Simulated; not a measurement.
# ZnCl, r2SCAN: a self-consistent calculation at fixed positions

Program: an electronic-structure code (development build), plane waves with its own PAW datasets. The cell is a known structure type with other elements put in, at an estimated volume, with no exact symmetry. It was generated, and needn't be a real material.

## Input

Lengths are in Å, energies in eV and positions fractional. Keys for the starting density, mixing and convergence are left out.

```yaml
crystal:
  lattice:
    - [3.53749792, 0.02748348, -0.01767054]
    - [0.02748348, 3.55120039, -0.02163257]
    - [-0.01767054, -0.02163257, 3.54617511]
  atoms:
    - { symbol: Zn, position: [0.483876, 0.520158, 0.482296] }
    - { symbol: Cl, position: [0.014496, 0.01113, 0.99688] }
kpoints:
  mp_grid: { grid: [5, 5, 5], shift: [0.5, 0.5, 0.0] }
magnetization:
  spin_polarized: false
scf:
  occupations: { method: fermi_dirac }
  lower_state_search: "off"
hamiltonian:
  pseudopotentials: { kind: paw }
  xc: r2scan
basis:
  ecutwfc: 500
```

## Result

- Free energy: -4409.4326 eV per cell, -2204.7163 eV per atom (its zero depends on the PAW datasets)
- Energy extrapolated to zero smearing: -4409.4019 eV per cell
- Valence electrons: 19
- k-points at the start of the run: 63
- Spin: not polarised

Electrons near each atom are the smooth valence density's integral over a sphere (radii in Å: Zn 1.40, Cl 1.28). The spheres may overlap, only waves up to 11 Å⁻¹ are summed, and the values aren't ionic charges.

| Atom | Electrons |
|---|---|
| Zn 1 | 10.71 |
| Cl 2 | 6.14 |

Long-wave Fourier components of the smooth valence density, as its integral over the cell times exp(-iG·r), in electrons:

| h k l | d, Å | Re | Im |
|---|---|---|---|
| 0 1 0 | 3.551 | -4.72 | 0.85 |
| 0 0 1 | 3.546 | -4.73 | -0.92 |
| 1 0 0 | 3.537 | -4.76 | -1.30 |
| 1 1 0 | 2.525 | 10.2 | -0.61 |
| 0 1 -1 | 2.524 | 9.97 | -2.02 |
| 1 0 -1 | 2.517 | 10.1 | -0.36 |
| 0 1 1 | 2.494 | 10.1 | -0.24 |
| 1 0 1 | 2.492 | 9.89 | 1.40 |
| 1 -1 0 | 2.487 | 9.85 | 1.64 |
| 1 1 -1 | 2.072 | -5.12 | 0.64 |
| 1 1 1 | 2.042 | -5.14 | -0.77 |
| 1 -1 1 | 2.038 | -4.77 | -2.19 |
| 1 -1 -1 | 2.034 | -5.10 | -0.82 |
| 0 2 0 | 1.775 | 6.45 | -1.58 |

This state isn't known to be the ground state.
